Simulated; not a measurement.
# Ba2VMoO6, a composed functional: a self-consistent calculation at fixed positions

Program: an electronic-structure code (development build), plane waves with its own PAW datasets. The cell is a known structure type with other elements put in, at an estimated volume. It was generated, and needn't be a real material.

## Input

Lengths are in Å, energies in eV and positions fractional. Keys for the starting density, mixing and convergence are left out.

```yaml
crystal:
  lattice:
    - [0.0, 4.11180201, 4.11180201]
    - [4.11180201, 0.0, 4.11180201]
    - [4.11180201, 4.11180201, 0.0]
  atoms:
    - { symbol: Ba, position: [0.25, 0.25, 0.25] }
    - { symbol: Ba, position: [0.75, 0.75, 0.75] }
    - { symbol: V, position: [0.5, 0.5, 0.5] }
    - { symbol: Mo, position: [0.0, 0.0, 0.0] }
    - { symbol: O, position: [0.7568, 0.2432, 0.2432] }
    - { symbol: O, position: [0.2432, 0.7568, 0.2432] }
    - { symbol: O, position: [0.2432, 0.7568, 0.7568] }
    - { symbol: O, position: [0.7568, 0.2432, 0.7568] }
    - { symbol: O, position: [0.2432, 0.2432, 0.7568] }
    - { symbol: O, position: [0.7568, 0.7568, 0.2432] }
kpoints:
  mp_grid: { grid: [4, 4, 4], shift: [0.0, 0.0, 0.0] }
magnetization:
  spin_polarized: false
scf:
  occupations: { method: fermi_dirac }
  lower_state_search: "off"
hamiltonian:
  pseudopotentials: { kind: paw }
  xc: { exchange: rpbe, correlation: pbe }
basis:
  ecutwfc: 420
```

## Result

- Free energy: -23223.0328 eV per cell, -2322.3033 eV per atom (its zero depends on the PAW datasets)
- Energy extrapolated to zero smearing: -23222.9602 eV per cell
- Valence electrons: 83
- k-points at the start of the run: 8
- Spin: not polarised

Electrons near each atom are the smooth valence density's integral over a sphere (radii in Å: Ba 1.40, V 1.40, Mo 1.40, O 0.95). The spheres may overlap, only waves up to 11 Å⁻¹ are summed, and the values aren't ionic charges.

| Atom | Electrons |
|---|---|
| Ba 1 | 7.40 |
| Ba 2 | 7.40 |
| V 3 | 12.23 |
| Mo 4 | 13.22 |
| O 5 | 5.68 |
| O 6 | 5.68 |
| O 7 | 5.68 |
| O 8 | 5.68 |
| O 9 | 5.68 |
| O 10 | 5.68 |

Long-wave Fourier components of the smooth valence density, as its integral over the cell times exp(-iG·r), in electrons:

| h k l | d, Å | Re | Im |
|---|---|---|---|
| 0 0 1 | 4.748 | 1.47 | 0.00 |
| 0 1 0 | 4.748 | 1.47 | 0.00 |
| 1 0 0 | 4.748 | 1.47 | 0.00 |
| 1 1 1 | 4.748 | 1.47 | 0.00 |
| 0 1 1 | 4.112 | 19.2 | 0.00 |
| 1 0 1 | 4.112 | 19.2 | 0.00 |
| 1 1 0 | 4.112 | 19.2 | 0.00 |
| 0 1 -1 | 2.908 | 13.0 | 0.00 |
| 1 0 -1 | 2.908 | 13.0 | 0.00 |
| 1 1 2 | 2.908 | 13.0 | 0.00 |
| 1 2 1 | 2.908 | 13.0 | 0.00 |
| 1 -1 0 | 2.908 | 13.0 | 0.00 |
| 2 1 1 | 2.908 | 13.0 | 0.00 |
| 0 1 2 | 2.479 | -1.36 | 0.00 |

This state isn't known to be the ground state.
